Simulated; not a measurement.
# Ho2O2Cl2, PBE: a self-consistent calculation at fixed positions

Program: an electronic-structure code (development build), plane waves with its own PAW datasets. The cell matches entry 9009168 of the Crystallography Open Database, at 0.974 times its volume per atom.

## Input

Lengths are in Å, energies in eV and positions fractional. Keys for the starting density, mixing and convergence are left out.

```yaml
crystal:
  lattice:
    - [3.859545, 0.0, 0.0]
    - [0.0, 3.859545, 0.0]
    - [0.0, 0.0, 6.545264]
  atoms:
    - { symbol: Ho, position: [0.0, 0.5, 0.17] }
    - { symbol: Ho, position: [0.5, 0.0, 0.83] }
    - { symbol: O, position: [0.0, 0.0, 0.0] }
    - { symbol: O, position: [0.5, 0.5, 0.0] }
    - { symbol: Cl, position: [0.0, 0.5, 0.63] }
    - { symbol: Cl, position: [0.5, 0.0, 0.37] }
kpoints:
  mp_grid: { grid: [5, 5, 3], shift: [0.0, 0.0, 0.0] }
magnetization:
  spin_polarized: false
scf:
  occupations: { method: fermi_dirac }
  lower_state_search: "off"
hamiltonian:
  pseudopotentials: { kind: paw }
  xc: pbe
basis:
  ecutwfc: 420
```

## Result

- Free energy: -25938.8757 eV per cell, -4323.1459 eV per atom (its zero depends on the PAW datasets)
- Energy extrapolated to zero smearing: -25938.2408 eV per cell
- Valence electrons: 68
- k-points at the start of the run: 12
- Spin: not polarised

Electrons near each atom are the smooth valence density's integral over a sphere (radii in Å: Ho 1.40, O 0.95, Cl 1.28). The spheres may overlap, only waves up to 11 Å⁻¹ are summed, and the values aren't ionic charges.

| Atom | Electrons |
|---|---|
| Ho 1 | 19.03 |
| Ho 2 | 19.03 |
| O 3 | 5.73 |
| O 4 | 5.73 |
| Cl 5 | 6.27 |
| Cl 6 | 6.27 |

Long-wave Fourier components of the smooth valence density, as its integral over the cell times exp(-iG·r), in electrons:

| h k l | d, Å | Re | Im |
|---|---|---|---|
| 0 0 1 | 6.545 | 21.1 | 0.00 |
| 0 1 1 | 3.325 | 0.00 | 19.4 |
| 0 1 -1 | 3.325 | 0.00 | -19.4 |
| 1 0 1 | 3.325 | 0.00 | -19.4 |
| 1 0 -1 | 3.325 | 0.00 | 19.4 |
| 0 0 2 | 3.273 | -6.23 | 0.00 |
| 1 1 0 | 2.729 | -22.9 | 0.00 |
| 1 -1 0 | 2.729 | -22.9 | 0.00 |
| 1 1 1 | 2.519 | 0.13 | 0.00 |
| 1 1 -1 | 2.519 | 0.13 | 0.00 |
| 1 -1 1 | 2.519 | 0.13 | 0.00 |
| 1 -1 -1 | 2.519 | 0.13 | 0.00 |
| 0 1 2 | 2.496 | 0.00 | 25.0 |
| 0 1 -2 | 2.496 | 0.00 | -25.0 |

This state isn't known to be the ground state.
